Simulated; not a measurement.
# Cs3SiF6, r2SCAN: a self-consistent calculation at fixed positions

Program: an electronic-structure code (development build), plane waves with its own PAW datasets. The cell is a known structure type with other elements put in, then strained and with its atoms displaced. It was generated, and needn't be a real material.

## Input

Lengths are in Å, energies in eV and positions fractional. Keys for the starting density, mixing and convergence are left out.

```yaml
crystal:
  lattice:
    - [-0.010121, 4.500517, 4.874581]
    - [4.883036, -0.032344, 4.896803]
    - [4.876748, 4.516451, -0.026056]
  atoms:
    - { symbol: Cs, position: [0.730386, 0.776003, 0.725715] }
    - { symbol: Cs, position: [0.26468, 0.28393, 0.255035] }
    - { symbol: Cs, position: [0.038942, 0.004896, 0.985534] }
    - { symbol: Si, position: [0.513245, 0.514025, 0.479391] }
    - { symbol: F, position: [0.306345, 0.740155, 0.684213] }
    - { symbol: F, position: [0.680131, 0.289008, 0.730824] }
    - { symbol: F, position: [0.679053, 0.318674, 0.316821] }
    - { symbol: F, position: [0.279517, 0.725797, 0.275303] }
    - { symbol: F, position: [0.719809, 0.703976, 0.288886] }
    - { symbol: F, position: [0.293054, 0.309983, 0.6888] }
kpoints:
  mp_grid: { grid: [4, 3, 3], shift: [0.5, 0.0, 0.0] }
magnetization:
  spin_polarized: false
scf:
  occupations: { method: fermi_dirac }
  lower_state_search: "off"
hamiltonian:
  pseudopotentials: { kind: paw }
  xc: r2scan
basis:
  ecutwfc: 500
```

## Result

- Free energy: -22565.1758 eV per cell, -2256.5176 eV per atom (its zero depends on the PAW datasets)
- Energy extrapolated to zero smearing: -22565.1143 eV per cell
- Valence electrons: 73
- k-points at the start of the run: 18
- Spin: not polarised

Electrons near each atom are the smooth valence density's integral over a sphere (radii in Å: Cs 1.40, Si 1.40, F 0.96). The spheres may overlap, only waves up to 11 Å⁻¹ are summed, and the values aren't ionic charges.

| Atom | Electrons |
|---|---|
| Cs 1 | 6.67 |
| Cs 2 | 6.68 |
| Cs 3 | 6.76 |
| Si 4 | 4.08 |
| F 5 | 6.69 |
| F 6 | 6.72 |
| F 7 | 6.77 |
| F 8 | 6.74 |
| F 9 | 6.71 |
| F 10 | 6.71 |

Long-wave Fourier components of the smooth valence density, as its integral over the cell times exp(-iG·r), in electrons:

| h k l | d, Å | Re | Im |
|---|---|---|---|
| 0 1 0 | 5.520 | -6.61 | 1.05 |
| 0 0 1 | 5.510 | -8.66 | 0.10 |
| 1 0 0 | 5.485 | -9.93 | -2.10 |
| 1 1 1 | 5.469 | -3.57 | -0.92 |
| 1 1 0 | 4.899 | 11.2 | 0.21 |
| 0 1 1 | 4.885 | 12.7 | 3.19 |
| 1 0 1 | 4.524 | 11.0 | -1.80 |
| 1 0 -1 | 3.460 | 5.87 | 0.64 |
| 1 2 1 | 3.458 | 4.20 | 0.83 |
| 0 1 -1 | 3.341 | 2.80 | -3.22 |
| 1 -1 0 | 3.325 | 4.24 | -3.05 |
| 1 1 2 | 3.314 | 3.43 | 0.88 |
| 2 1 1 | 3.307 | 2.60 | -4.64 |
| 1 2 0 | 2.939 | 9.44 | -1.74 |

This state isn't known to be the ground state.
